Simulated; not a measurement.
# K, r2SCAN0: a self-consistent calculation at fixed positions

Program: an electronic-structure code (development build), plane waves with its own PAW datasets. The system is an isolated atom, molecule or cluster in a periodic box.

## Input

Lengths are in Å, energies in eV and positions fractional. Keys for the starting density, mixing and convergence are left out.

```yaml
crystal:
  lattice:
    - [7.351576, 0.0, 0.0]
    - [0.0, 7.351576, 0.0]
    - [0.0, 0.0, 7.351576]
  atoms:
    - { symbol: K, position: [0.5, 0.5, 0.5], spin: 1.0 }
kpoints:
  mp_grid: { grid: [1, 1, 1], shift: [0, 0, 0] }
magnetization:
  spin_polarized: true
scf:
  occupations: { method: gaussian, width: 0.1487 }
hamiltonian:
  pseudopotentials: { kind: paw }
  xc: r2scan0
basis:
  ecutwfc: 500
```

## Result

- Free energy: -1542.2140 eV per cell, -1542.2140 eV per atom (its zero depends on the PAW datasets)
- Energy extrapolated to zero smearing: -1542.2140 eV per cell
- Valence electrons: 9
- k-points at the start of the run: 1
- Spin: collinear
- Total spin moment of the cell: about 1.0 μB

Electrons near each atom are the smooth valence density's integral over a sphere (radii in Å: K 1.40). The spheres may overlap, only waves up to 11 Å⁻¹ are summed, and the values aren't ionic charges. The spin moments are the program's own, from other spheres that don't overlap.

| Atom | Electrons | Spin moment, μB |
|---|---|---|
| K 1 | 7.77 | 0.65 |

Long-wave Fourier components of the smooth valence density, as its integral over the cell times exp(-iG·r), in electrons:

| h k l | d, Å | Re | Im |
|---|---|---|---|
| 0 0 1 | 7.352 | -7.65 | 0.00 |
| 0 1 0 | 7.352 | -7.65 | 0.00 |
| 1 0 0 | 7.352 | -7.65 | 0.00 |
| 0 1 1 | 5.198 | 6.91 | 0.00 |
| 0 1 -1 | 5.198 | 6.91 | 0.00 |
| 1 0 1 | 5.198 | 6.91 | 0.00 |
| 1 0 -1 | 5.198 | 6.91 | 0.00 |
| 1 1 0 | 5.198 | 6.91 | 0.00 |
| 1 -1 0 | 5.198 | 6.91 | 0.00 |
| 1 1 1 | 4.244 | -6.35 | 0.00 |
| 1 1 -1 | 4.244 | -6.35 | 0.00 |
| 1 -1 1 | 4.244 | -6.35 | 0.00 |
| 1 -1 -1 | 4.244 | -6.35 | 0.00 |
| 0 0 2 | 3.676 | 5.90 | 0.00 |

This state isn't known to be the ground state.
